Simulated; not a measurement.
# Sn4Cu4La, HSE06: a self-consistent calculation at fixed positions

Program: an electronic-structure code (development build), plane waves with its own PAW datasets. The cell is a crystal's, with a point defect. It was generated, and needn't be a real material.

## Input

Lengths are in Å, energies in eV and positions fractional. Keys for the starting density, mixing and convergence are left out.

```yaml
crystal:
  lattice:
    - [4.361592, 0.004958, 0.003456]
    - [0.004958, 4.364622, -0.003599]
    - [0.008136, -0.008473, 10.248947]
  atoms:
    - { symbol: Sn, position: [0.003905, 0.520146, 0.869826] }
    - { symbol: Sn, position: [0.478301, 0.958561, 0.116666] }
    - { symbol: Cu, position: [0.025315, 0.520939, 0.634324] }
    - { symbol: Cu, position: [0.44397, 0.944, 0.363227] }
    - { symbol: La, position: [0.527733, 0.001265, 0.765475] }
    - { symbol: Sn, position: [0.996061, 0.023096, 0.521797] }
    - { symbol: Sn, position: [0.498503, 0.542828, 0.479362] }
    - { symbol: Cu, position: [0.997577, 0.014469, 0.9971] }
    - { symbol: Cu, position: [0.541924, 0.535456, 0.013006] }
kpoints:
  mp_grid: { grid: [3, 3, 1], shift: [0, 0, 0] }
magnetization:
  spin_polarized: false
scf:
  occupations: { method: methfessel_paxton, width: 0.0299 }
hamiltonian:
  pseudopotentials: { kind: paw }
  xc: hse06
basis:
  ecutwfc: 420
```

## Result

The hybrid ran on the mesh above. Its free energy and density were then corrected to a 4×4×2 mesh, by adding the change that a PBE run showed between the two meshes.

- Free energy: -56863.0151 eV per cell, -6318.1128 eV per atom (its zero depends on the PAW datasets)
- Valence electrons: 143
- k-points at the start of the run: 5
- Spin: not polarised

Electrons near each atom are the smooth valence density's integral over a sphere (radii in Å: Sn 1.40, Cu 1.40, La 1.40). The spheres may overlap, only waves up to 11 Å⁻¹ are summed, and the values aren't ionic charges.

| Atom | Electrons |
|---|---|
| Sn 1 | 12.58 |
| Sn 2 | 12.59 |
| Cu 3 | 18.95 |
| Cu 4 | 18.92 |
| La 5 | 8.21 |
| Sn 6 | 12.48 |
| Sn 7 | 12.52 |
| Cu 8 | 18.76 |
| Cu 9 | 18.90 |

Long-wave Fourier components of the smooth valence density, as its integral over the cell times exp(-iG·r), in electrons:

| h k l | d, Å | Re | Im |
|---|---|---|---|
| 0 0 1 | 10.249 | 6.23 | 9.39 |
| 0 0 2 | 5.125 | 44.4 | -0.90 |
| 0 1 0 | 4.365 | 5.83 | 15.4 |
| 1 0 0 | 4.362 | -4.82 | -4.20 |
| 0 1 -1 | 4.018 | -2.54 | 25.8 |
| 1 0 1 | 4.016 | -4.98 | 44.6 |
| 0 1 1 | 4.013 | 6.19 | -28.6 |
| 1 0 -1 | 4.011 | 2.61 | -27.3 |
| 0 0 3 | 3.416 | 25.7 | -8.23 |
| 0 1 -2 | 3.325 | -0.19 | -9.06 |
| 1 0 2 | 3.324 | 6.30 | -9.77 |
| 0 1 2 | 3.320 | -5.06 | 13.5 |
| 1 0 -2 | 3.319 | 1.55 | 18.6 |
| 1 1 0 | 3.089 | -1.24 | -17.8 |

This state isn't known to be the ground state.
